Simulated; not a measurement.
# CGeH3, B3LYP: a self-consistent calculation at fixed positions

Program: an electronic-structure code (development build), plane waves with its own PAW datasets. The system is an isolated atom, molecule or cluster in a periodic box.

## Input

Lengths are in Å, energies in eV and positions fractional. Keys for the starting density, mixing and convergence are left out.

```yaml
crystal:
  lattice:
    - [10.163076, 0.0, 0.0]
    - [0.0, 10.254821, 0.0]
    - [0.0, 0.0, 11.941578]
  atoms:
    - { symbol: C, position: [0.509041861, 0.51335767, 0.433793698] }
    - { symbol: Ge, position: [0.517269351, 0.590726768, 0.550820066], spin: 1.0 }
    - { symbol: H, position: [0.557941704, 0.541231545, 0.356063466] }
    - { symbol: H, position: [0.474830565, 0.409273232, 0.422840349] }
    - { symbol: H, position: [0.442058296, 0.531341316, 0.643936534] }
kpoints:
  mp_grid: { grid: [1, 1, 1], shift: [0, 0, 0] }
magnetization:
  spin_polarized: true
scf:
  occupations: { method: fermi_dirac }
hamiltonian:
  pseudopotentials: { kind: paw }
  xc: b3lyp
basis:
  ecutwfc: 420
```

## Result

- Free energy: -4600.6032 eV per cell, -920.1206 eV per atom (its zero depends on the PAW datasets)
- Energy extrapolated to zero smearing: -4600.6032 eV per cell
- Valence electrons: 21
- k-points at the start of the run: 1
- Spin: collinear
- Total spin moment of the cell: about 1.0 μB

Electrons near each atom are the smooth valence density's integral over a sphere (radii in Å: C 1.06, Ge 1.40, H 0.66). The spheres may overlap, only waves up to 11 Å⁻¹ are summed, and the values aren't ionic charges. The spin moments are the program's own, from other spheres that don't overlap.

| Atom | Electrons | Spin moment, μB |
|---|---|---|
| C 1 | 4.43 | 0.01 |
| Ge 2 | 13.68 | 0.05 |
| H 3 | 0.87 | 0.00 |
| H 4 | 0.81 | 0.03 |
| H 5 | 0.71 | 0.08 |

Long-wave Fourier components of the smooth valence density, as its integral over the cell times exp(-iG·r), in electrons:

| h k l | d, Å | Re | Im |
|---|---|---|---|
| 0 0 1 | 11.942 | -18.5 | 2.21 |
| 0 1 0 | 10.255 | -17.8 | 7.47 |
| 1 0 0 | 10.163 | -19.9 | 1.50 |
| 0 1 1 | 7.780 | 13.4 | -8.34 |
| 0 1 -1 | 7.780 | 17.9 | -5.20 |
| 1 0 1 | 7.740 | 17.6 | -3.54 |
| 1 0 -1 | 7.740 | 17.5 | 0.72 |
| 1 1 0 | 7.219 | 16.1 | -8.35 |
| 1 -1 0 | 7.219 | 17.7 | 5.89 |
| 1 1 1 | 6.178 | -12.1 | 9.04 |
| 1 1 -1 | 6.178 | -16.1 | 6.21 |
| 1 -1 1 | 6.178 | -17.9 | -3.69 |
| 1 -1 -1 | 6.178 | -13.4 | -6.94 |
| 0 0 2 | 5.971 | 12.5 | -4.02 |

This state isn't known to be the ground state.
